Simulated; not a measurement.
# W4P4, r2SCAN: a self-consistent calculation at fixed positions

Program: an electronic-structure code (development build), plane waves with its own PAW datasets. The cell is strained, with displaced atoms. It was generated, and needn't be a real material.

## Input

Lengths are in Å, energies in eV and positions fractional. Keys for the starting density, mixing and convergence are left out.

```yaml
crystal:
  lattice:
    - [6.168475, -0.024764, -0.00383]
    - [-0.022765, 5.706035, 0.07298]
    - [-0.001994, 0.041335, 3.230802]
  atoms:
    - { symbol: W, position: [0.168071, 0.99723, 0.288247] }
    - { symbol: W, position: [0.804903, 0.006321, 0.726324] }
    - { symbol: W, position: [0.663758, 0.503786, 0.768157] }
    - { symbol: W, position: [0.324404, 0.518064, 0.201818] }
    - { symbol: P, position: [0.589932, 0.190876, 0.200552] }
    - { symbol: P, position: [0.42893, 0.800889, 0.788008] }
    - { symbol: P, position: [0.115421, 0.283049, 0.731391] }
    - { symbol: P, position: [0.895268, 0.682283, 0.269806] }
kpoints:
  mp_grid: { grid: [3, 3, 6], shift: [0.0, 0.5, 0.5] }
magnetization:
  spin_polarized: false
scf:
  occupations: { method: fermi_dirac }
  lower_state_search: "off"
hamiltonian:
  pseudopotentials: { kind: paw }
  xc: r2scan
basis:
  ecutwfc: 500
```

## Result

- Free energy: -44625.9754 eV per cell, -5578.2469 eV per atom (its zero depends on the PAW datasets)
- Energy extrapolated to zero smearing: -44625.9112 eV per cell
- Valence electrons: 76
- k-points at the start of the run: 27
- Spin: not polarised

Electrons near each atom are the smooth valence density's integral over a sphere (radii in Å: W 1.40, P 1.39). The spheres may overlap, only waves up to 11 Å⁻¹ are summed, and the values aren't ionic charges.

| Atom | Electrons |
|---|---|
| W 1 | 12.94 |
| W 2 | 12.95 |
| W 3 | 13.18 |
| W 4 | 13.07 |
| P 5 | 5.43 |
| P 6 | 5.64 |
| P 7 | 5.40 |
| P 8 | 5.23 |

Long-wave Fourier components of the smooth valence density, as its integral over the cell times exp(-iG·r), in electrons:

| h k l | d, Å | Re | Im |
|---|---|---|---|
| 1 0 0 | 6.168 | -2.42 | 0.62 |
| 0 1 0 | 5.705 | 0.28 | 1.13 |
| 1 -1 0 | 4.205 | 14.2 | 1.77 |
| 1 1 0 | 4.171 | 15.1 | -0.12 |
| 0 0 1 | 3.230 | 0.86 | 0.54 |
| 2 0 0 | 3.084 | -15.1 | -2.58 |
| 1 0 -1 | 2.863 | 17.1 | 1.21 |
| 1 0 1 | 2.860 | -24.4 | -2.39 |
| 0 2 0 | 2.852 | 22.5 | -3.04 |
| 0 1 1 | 2.842 | -4.19 | 0.25 |
| 0 1 -1 | 2.780 | -6.13 | 0.12 |
| 2 -1 0 | 2.722 | 3.81 | -1.45 |
| 2 1 0 | 2.704 | -6.16 | -1.23 |
| 1 -2 0 | 2.597 | -1.91 | 0.14 |

This state isn't known to be the ground state.
